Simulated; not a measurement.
# CaCuO2, a composed functional: a self-consistent calculation at fixed positions

Program: an electronic-structure code (development build), plane waves with its own PAW datasets. The cell matches entry 1525980 of the Crystallography Open Database, at 1.019 times its volume per atom.

## Input

Lengths are in Å, energies in eV and positions fractional. Keys for the starting density, mixing and convergence are left out.

```yaml
crystal:
  lattice:
    - [3.92154463, 0.0, 0.0]
    - [0.0, 3.92154463, 0.0]
    - [0.0, 0.0, 3.23122397]
  atoms:
    - { symbol: Ca, position: [0.5, 0.5, 0.5] }
    - { symbol: Cu, position: [0.0, 0.0, 0.0] }
    - { symbol: O, position: [0.0, 0.5, 0.0] }
    - { symbol: O, position: [0.5, 0.0, 0.0] }
kpoints:
  mp_grid: { grid: [5, 5, 6], shift: [0.0, 0.0, 0.5] }
magnetization:
  spin_polarized: false
scf:
  occupations: { method: fermi_dirac, width: 0.0168 }
  lower_state_search: "off"
hamiltonian:
  pseudopotentials: { kind: paw }
  xc: { exchange: { pbe: 0.3, slater: 0.7 }, correlation: pbe }
basis:
  ecutwfc: 420
```

## Result

- Free energy: -9434.1957 eV per cell, -2358.5489 eV per atom (its zero depends on the PAW datasets)
- Energy extrapolated to zero smearing: -9434.1949 eV per cell
- Valence electrons: 41
- k-points at the start of the run: 18
- Spin: not polarised

Electrons near each atom are the smooth valence density's integral over a sphere (radii in Å: Ca 1.40, Cu 1.40, O 0.95). The spheres may overlap, only waves up to 11 Å⁻¹ are summed, and the values aren't ionic charges.

| Atom | Electrons |
|---|---|
| Ca 1 | 8.55 |
| Cu 2 | 19.05 |
| O 3 | 5.60 |
| O 4 | 5.60 |

Long-wave Fourier components of the smooth valence density, as its integral over the cell times exp(-iG·r), in electrons:

| h k l | d, Å | Re | Im |
|---|---|---|---|
| 0 1 0 | 3.921 | 9.08 | 0.00 |
| 1 0 0 | 3.921 | 9.08 | 0.00 |
| 0 0 1 | 3.231 | 18.3 | 0.00 |
| 1 1 0 | 2.773 | 10.7 | 0.00 |
| 1 -1 0 | 2.773 | 10.7 | 0.00 |
| 0 1 1 | 2.494 | 17.8 | 0.00 |
| 0 1 -1 | 2.494 | 17.8 | 0.00 |
| 1 0 1 | 2.494 | 17.8 | 0.00 |
| 1 0 -1 | 2.494 | 17.8 | 0.00 |
| 1 1 1 | 2.104 | 1.63 | 0.00 |
| 1 1 -1 | 2.104 | 1.63 | 0.00 |
| 1 -1 1 | 2.104 | 1.63 | 0.00 |
| 1 -1 -1 | 2.104 | 1.63 | 0.00 |
| 0 2 0 | 1.961 | 20.4 | 0.00 |

This state isn't known to be the ground state.
